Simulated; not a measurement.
# In6Au2, a composed functional: a self-consistent calculation at fixed positions

Program: an electronic-structure code (development build), plane waves with its own PAW datasets. The cell is a known structure type with other elements put in, at an estimated volume. It was generated, and needn't be a real material.

## Input

Lengths are in Å, energies in eV and positions fractional. Keys for the starting density, mixing and convergence are left out.

```yaml
crystal:
  lattice:
    - [5.246255, 0.0, 0.0]
    - [-2.623127, 4.543392, 0.0]
    - [0.0, 0.0, 9.56537]
  atoms:
    - { symbol: In, position: [0.3333, 0.6667, 0.583] }
    - { symbol: In, position: [0.6666, 0.3333, 0.083] }
    - { symbol: In, position: [0.3333, 0.6667, 0.917] }
    - { symbol: In, position: [0.6667, 0.3334, 0.417] }
    - { symbol: Au, position: [0.0, 0.0, 0.25] }
    - { symbol: Au, position: [0.0, 0.0, 0.75] }
    - { symbol: In, position: [0.3333, 0.6667, 0.25] }
    - { symbol: In, position: [0.6666, 0.3333, 0.75] }
kpoints:
  mp_grid: { grid: [4, 4, 2], shift: [0.0, 0.0, 0.5] }
magnetization:
  spin_polarized: false
scf:
  occupations: { method: methfessel_paxton, width: 0.0154 }
  lower_state_search: "off"
hamiltonian:
  pseudopotentials: { kind: paw }
  xc: { exchange: r2scan, correlation: pbe }
basis:
  ecutwfc: 500
```

## Result

- Free energy: -59991.1544 eV per cell, -7498.8943 eV per atom (its zero depends on the PAW datasets)
- Energy extrapolated to zero smearing: -59991.1543 eV per cell
- Valence electrons: 116
- k-points at the start of the run: 16
- Spin: not polarised

Electrons near each atom are the smooth valence density's integral over a sphere (radii in Å: In 1.40, Au 1.40). The spheres may overlap, only waves up to 11 Å⁻¹ are summed, and the values aren't ionic charges.

| Atom | Electrons |
|---|---|
| In 1 | 11.27 |
| In 2 | 11.27 |
| In 3 | 11.27 |
| In 4 | 11.27 |
| Au 5 | 17.71 |
| Au 6 | 17.71 |
| In 7 | 11.33 |
| In 8 | 11.33 |

Long-wave Fourier components of the smooth valence density, as its integral over the cell times exp(-iG·r), in electrons:

| h k l | d, Å | Re | Im |
|---|---|---|---|
| 0 0 2 | 4.783 | -31.0 | 0.00 |
| 0 1 0 | 4.543 | 0.93 | 0.00 |
| 1 0 0 | 4.543 | 0.92 | -0.01 |
| 1 -1 0 | 4.543 | 0.92 | -0.01 |
| 0 1 1 | 4.104 | 0.09 | 0.00 |
| 0 1 -1 | 4.104 | -0.08 | -0.01 |
| 1 0 1 | 4.104 | -0.09 | -0.01 |
| 1 0 -1 | 4.104 | 0.08 | 0.00 |
| 1 -1 1 | 4.104 | 0.09 | 0.00 |
| 1 -1 -1 | 4.104 | -0.09 | 0.00 |
| 0 1 2 | 3.294 | -25.4 | 0.00 |
| 0 1 -2 | 3.294 | -25.4 | 0.01 |
| 1 0 2 | 3.294 | -25.4 | 0.01 |
| 1 0 -2 | 3.294 | -25.4 | 0.00 |

This state isn't known to be the ground state.
